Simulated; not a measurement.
# Eu2As2Mn2F2, r2SCAN: a self-consistent calculation at fixed positions

Program: an electronic-structure code (development build), plane waves with its own PAW datasets. The cell is strained, with displaced atoms. It was generated, and needn't be a real material.

## Input

Lengths are in Å, energies in eV and positions fractional. Keys for the starting density, mixing and convergence are left out.

```yaml
crystal:
  lattice:
    - [4.084578, 0.043433, -0.031771]
    - [0.043433, 4.108063, 0.0277]
    - [-0.07001, 0.06104, 9.175763]
  atoms:
    - { symbol: Eu, position: [0.502523, 0.008675, 0.348959] }
    - { symbol: Eu, position: [0.998527, 0.486143, 0.652402] }
    - { symbol: As, position: [0.986741, 0.497646, 0.169781] }
    - { symbol: As, position: [0.507128, 0.995856, 0.828513] }
    - { symbol: Mn, position: [0.98946, 0.002819, 0.998252] }
    - { symbol: Mn, position: [0.507616, 0.506391, 0.994986] }
    - { symbol: F, position: [0.502609, 0.510422, 0.502041] }
    - { symbol: F, position: [0.007004, 0.008445, 0.494197] }
kpoints:
  mp_grid: { grid: [5, 5, 2], shift: [0.5, 0.0, 0.0] }
magnetization:
  spin_polarized: false
scf:
  occupations: { method: fermi_dirac }
  lower_state_search: standard
hamiltonian:
  pseudopotentials: { kind: paw }
  xc: r2scan
basis:
  ecutwfc: 500
```

## Result

- Free energy: -36709.3316 eV per cell, -4588.6664 eV per atom (its zero depends on the PAW datasets)
- Energy extrapolated to zero smearing: -36709.0909 eV per cell
- Valence electrons: 108
- k-points at the start of the run: 26
- Spin: not polarised

Electrons near each atom are the smooth valence density's integral over a sphere (radii in Å: Eu 1.40, As 1.40, Mn 1.40, F 0.96). The spheres may overlap, only waves up to 11 Å⁻¹ are summed, and the values aren't ionic charges.

| Atom | Electrons |
|---|---|
| Eu 1 | 14.67 |
| Eu 2 | 14.67 |
| As 3 | 14.17 |
| As 4 | 14.20 |
| Mn 5 | 14.32 |
| Mn 6 | 14.32 |
| F 7 | 6.76 |
| F 8 | 6.76 |

Long-wave Fourier components of the smooth valence density, as its integral over the cell times exp(-iG·r), in electrons:

| h k l | d, Å | Re | Im |
|---|---|---|---|
| 0 0 1 | 9.174 | 10.6 | 0.60 |
| 0 0 2 | 4.587 | 15.8 | 1.30 |
| 0 1 0 | 4.107 | 0.03 | -1.24 |
| 1 0 0 | 4.083 | -0.04 | 3.06 |
| 0 1 1 | 3.768 | -0.34 | 2.25 |
| 1 0 -1 | 3.752 | -0.23 | 4.11 |
| 0 1 -1 | 3.730 | -0.05 | 0.10 |
| 1 0 1 | 3.709 | 0.58 | -0.03 |
| 0 1 2 | 3.081 | -0.64 | 36.6 |
| 1 0 -2 | 3.074 | -0.22 | 35.9 |
| 0 0 3 | 3.058 | 8.41 | 0.38 |
| 0 1 -2 | 3.039 | 0.61 | -34.8 |
| 1 0 2 | 3.027 | 0.27 | -34.9 |
| 1 1 0 | 2.927 | -7.48 | -2.41 |

This state isn't known to be the ground state.
